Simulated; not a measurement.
# Ge2As2P4, r2SCAN: a self-consistent calculation at fixed positions

Program: an electronic-structure code (development build), plane waves with its own PAW datasets. The cell is a known structure type with other elements put in, then strained and with its atoms displaced. It was generated, and needn't be a real material.

## Input

Lengths are in Å, energies in eV and positions fractional. Keys for the starting density, mixing and convergence are left out.

```yaml
crystal:
  lattice:
    - [-0.08376, 5.566019, -0.04376]
    - [5.729261, -0.08376, -0.123516]
    - [2.944457, 2.784249, -5.820041]
  atoms:
    - { symbol: Ge, position: [0.490831, 0.47965, 0.008409] }
    - { symbol: Ge, position: [0.256371, 0.752619, 0.499775] }
    - { symbol: As, position: [0.995785, 0.983446, 0.005887] }
    - { symbol: As, position: [0.74397, 0.255641, 0.495912] }
    - { symbol: P, position: [0.359371, 0.390804, 0.760078] }
    - { symbol: P, position: [0.617448, 0.141269, 0.238167] }
    - { symbol: P, position: [0.866273, 0.853513, 0.760625] }
    - { symbol: P, position: [0.140453, 0.623784, 0.245023] }
kpoints:
  mp_grid: { grid: [4, 4, 3], shift: [0.5, 0.0, 0.5] }
magnetization:
  spin_polarized: false
scf:
  occupations: { method: fermi_dirac }
  lower_state_search: "off"
hamiltonian:
  pseudopotentials: { kind: paw }
  xc: r2scan
basis:
  ecutwfc: 500
```

## Result

- Free energy: -21368.0641 eV per cell, -2671.0080 eV per atom (its zero depends on the PAW datasets)
- Energy extrapolated to zero smearing: -21367.9872 eV per cell
- Valence electrons: 78
- k-points at the start of the run: 24
- Spin: not polarised

Electrons near each atom are the smooth valence density's integral over a sphere (radii in Å: Ge 1.40, As 1.40, P 1.39). The spheres may overlap, only waves up to 11 Å⁻¹ are summed, and the values aren't ionic charges.

| Atom | Electrons |
|---|---|
| Ge 1 | 13.11 |
| Ge 2 | 12.94 |
| As 3 | 13.97 |
| As 4 | 13.90 |
| P 5 | 4.49 |
| P 6 | 4.55 |
| P 7 | 4.43 |
| P 8 | 4.49 |

Long-wave Fourier components of the smooth valence density, as its integral over the cell times exp(-iG·r), in electrons:

| h k l | d, Å | Re | Im |
|---|---|---|---|
| 0 0 1 | 5.732 | 0.88 | -1.50 |
| 0 1 1 | 5.211 | -0.08 | 0.35 |
| 1 0 1 | 5.038 | 1.68 | -0.36 |
| 0 1 0 | 5.035 | -0.33 | -0.66 |
| 1 0 0 | 4.973 | -0.44 | -0.02 |
| 1 -1 0 | 4.051 | -0.04 | -2.10 |
| 1 1 1 | 3.931 | -0.13 | 2.54 |
| 1 -1 -1 | 3.337 | 42.0 | -8.80 |
| 1 1 2 | 3.306 | 41.4 | -7.00 |
| 1 -1 1 | 3.280 | 40.8 | 6.64 |
| 0 1 2 | 3.243 | 1.06 | -0.70 |
| 1 1 0 | 3.181 | 40.3 | 10.6 |
| 1 0 2 | 3.174 | -0.56 | 0.80 |
| 1 0 -1 | 3.126 | 1.09 | -1.08 |

This state isn't known to be the ground state.
